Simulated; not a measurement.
# NiO6, PBE: a self-consistent calculation at fixed positions

Program: an electronic-structure code (development build), plane waves with its own PAW datasets. The system is an isolated atom, molecule or cluster in a periodic box.

## Input

Lengths are in Å, energies in eV and positions fractional. Keys for the starting density, mixing and convergence are left out.

```yaml
crystal:
  lattice:
    - [12.822283, 0.0, 0.0]
    - [0.0, 12.822283, 0.0]
    - [0.0, 0.0, 12.822283]
  atoms:
    - { symbol: Ni, position: [0.5, 0.5, 0.5], spin: 2 }
    - { symbol: O, position: [0.558971113, 0.392184612, 0.593647546] }
    - { symbol: O, position: [0.433846508, 0.388037866, 0.416585205] }
    - { symbol: O, position: [0.377143515, 0.502837247, 0.593647546] }
    - { symbol: O, position: [0.436114628, 0.613271633, 0.416585205] }
    - { symbol: O, position: [0.563885372, 0.604978141, 0.593647546] }
    - { symbol: O, position: [0.630038864, 0.498690501, 0.416585205] }
kpoints:
  mp_grid: { grid: [1, 1, 1], shift: [0.0, 0.0, 0.0] }
magnetization:
  spin_polarized: true
scf:
  occupations: { method: fermi_dirac, width: 0.0103 }
hamiltonian:
  pseudopotentials: { kind: paw }
  xc: pbe
basis:
  ecutwfc: 420
```

## Result

- Free energy: -9219.3706 eV per cell, -1317.0529 eV per atom (its zero depends on the PAW datasets)
- Energy extrapolated to zero smearing: -9219.3706 eV per cell
- Valence electrons: 54
- k-points at the start of the run: 1
- Spin: collinear
- Total spin moment of the cell: about 0.0 μB

Electrons near each atom are the smooth valence density's integral over a sphere (radii in Å: Ni 1.38, O 0.95). The spheres may overlap, only waves up to 11 Å⁻¹ are summed, and the values aren't ionic charges. The spin moments are the program's own, from other spheres that don't overlap.

| Atom | Electrons | Spin moment, μB |
|---|---|---|
| Ni 1 | 18.05 | 0.01 |
| O 2 | 5.15 | 1.20 |
| O 3 | 5.16 | 1.23 |
| O 4 | 5.16 | -1.17 |
| O 5 | 5.16 | -1.23 |
| O 6 | 5.15 | -1.20 |
| O 7 | 5.17 | 1.16 |

Long-wave Fourier components of the smooth valence density, as its integral over the cell times exp(-iG·r), in electrons:

| h k l | d, Å | Re | Im |
|---|---|---|---|
| 0 0 1 | 12.822 | -47.5 | 0.98 |
| 0 1 0 | 12.822 | -47.5 | 0.02 |
| 1 0 0 | 12.822 | -47.5 | -0.06 |
| 0 1 1 | 9.067 | 42.0 | -0.95 |
| 0 1 -1 | 9.067 | 42.1 | 0.96 |
| 1 0 1 | 9.067 | 41.7 | -0.92 |
| 1 0 -1 | 9.067 | 42.5 | 1.02 |
| 1 1 0 | 9.067 | 41.7 | -0.11 |
| 1 -1 0 | 9.067 | 41.7 | -0.12 |
| 1 1 1 | 7.403 | -37.9 | 1.06 |
| 1 1 -1 | 7.403 | -36.5 | -0.83 |
| 1 -1 1 | 7.403 | -37.9 | 1.07 |
| 1 -1 -1 | 7.403 | -36.5 | -0.78 |
| 0 0 2 | 6.411 | 31.2 | -0.95 |

This state isn't known to be the ground state.
